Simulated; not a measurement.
# Cr2O4H2, PBEsol: a self-consistent calculation at fixed positions

Program: an electronic-structure code (development build), plane waves with its own PAW datasets. The cell matches entry 9015340 of the Crystallography Open Database, at 1.005 times its volume per atom.

## Input

Lengths are in Å, energies in eV and positions fractional. Keys for the starting density, mixing and convergence are left out.

```yaml
crystal:
  lattice:
    - [4.87049772, 0.0, 0.0]
    - [0.0, 4.30444498, 0.0]
    - [0.0, 0.0, 2.96168493]
  atoms:
    - { symbol: Cr, position: [0.0, 0.256, 0.0] }
    - { symbol: Cr, position: [0.5, 0.744, 0.5] }
    - { symbol: O, position: [0.364, 0.469, 0.0] }
    - { symbol: O, position: [0.864, 0.531, 0.5] }
    - { symbol: O, position: [0.667, 0.003, 0.0] }
    - { symbol: O, position: [0.167, 0.997, 0.5] }
    - { symbol: H, position: [0.5275, 0.211, 0.0] }
    - { symbol: H, position: [0.0275, 0.789, 0.5] }
kpoints:
  mp_grid: { grid: [4, 4, 6], shift: [0.0, 0.0, 0.0] }
magnetization:
  spin_polarized: false
scf:
  occupations: { method: fermi_dirac }
  lower_state_search: "off"
hamiltonian:
  pseudopotentials: { kind: paw }
  xc: pbesol
basis:
  ecutwfc: 420
```

## Result

- Free energy: -8973.6244 eV per cell, -1121.7031 eV per atom (its zero depends on the PAW datasets)
- Energy extrapolated to zero smearing: -8973.4807 eV per cell
- Valence electrons: 54
- k-points at the start of the run: 36
- Spin: not polarised

Electrons near each atom are the smooth valence density's integral over a sphere (radii in Å: Cr 1.40, O 0.95, H 0.66). The spheres may overlap, only waves up to 11 Å⁻¹ are summed, and the values aren't ionic charges.

| Atom | Electrons |
|---|---|
| Cr 1 | 14.06 |
| Cr 2 | 14.06 |
| O 3 | 5.70 |
| O 4 | 5.70 |
| O 5 | 5.81 |
| O 6 | 5.81 |
| H 7 | 0.83 |
| H 8 | 0.83 |

Long-wave Fourier components of the smooth valence density, as the integral over the cell of the density times exp(-iG·r), in electrons:

| h k l | d, Å | Re | Im |
|---|---|---|---|
| 0 1 0 | 4.304 | -0.36 | 0.00 |
| 1 1 0 | 3.225 | -1.02 | -17.1 |
| 1 -1 0 | 3.225 | 1.02 | 17.1 |
| 1 0 1 | 2.531 | 6.62 | 1.03 |
| 1 0 -1 | 2.531 | 6.62 | 1.03 |
| 0 1 1 | 2.440 | 0.00 | -18.4 |
| 0 1 -1 | 2.440 | 0.00 | -18.4 |
| 2 0 0 | 2.435 | 11.9 | 0.66 |
| 1 1 1 | 2.182 | 0.25 | 10.8 |
| 1 1 -1 | 2.182 | 0.25 | 10.8 |
| 1 -1 1 | 2.182 | 0.25 | 10.8 |
| 1 -1 -1 | 2.182 | 0.25 | 10.8 |
| 0 2 0 | 2.152 | -2.09 | 0.00 |
| 2 1 0 | 2.120 | -2.77 | -11.9 |

This state isn't known to be the ground state. Spin polarisation was switched off, and a magnetic state may lie much lower.
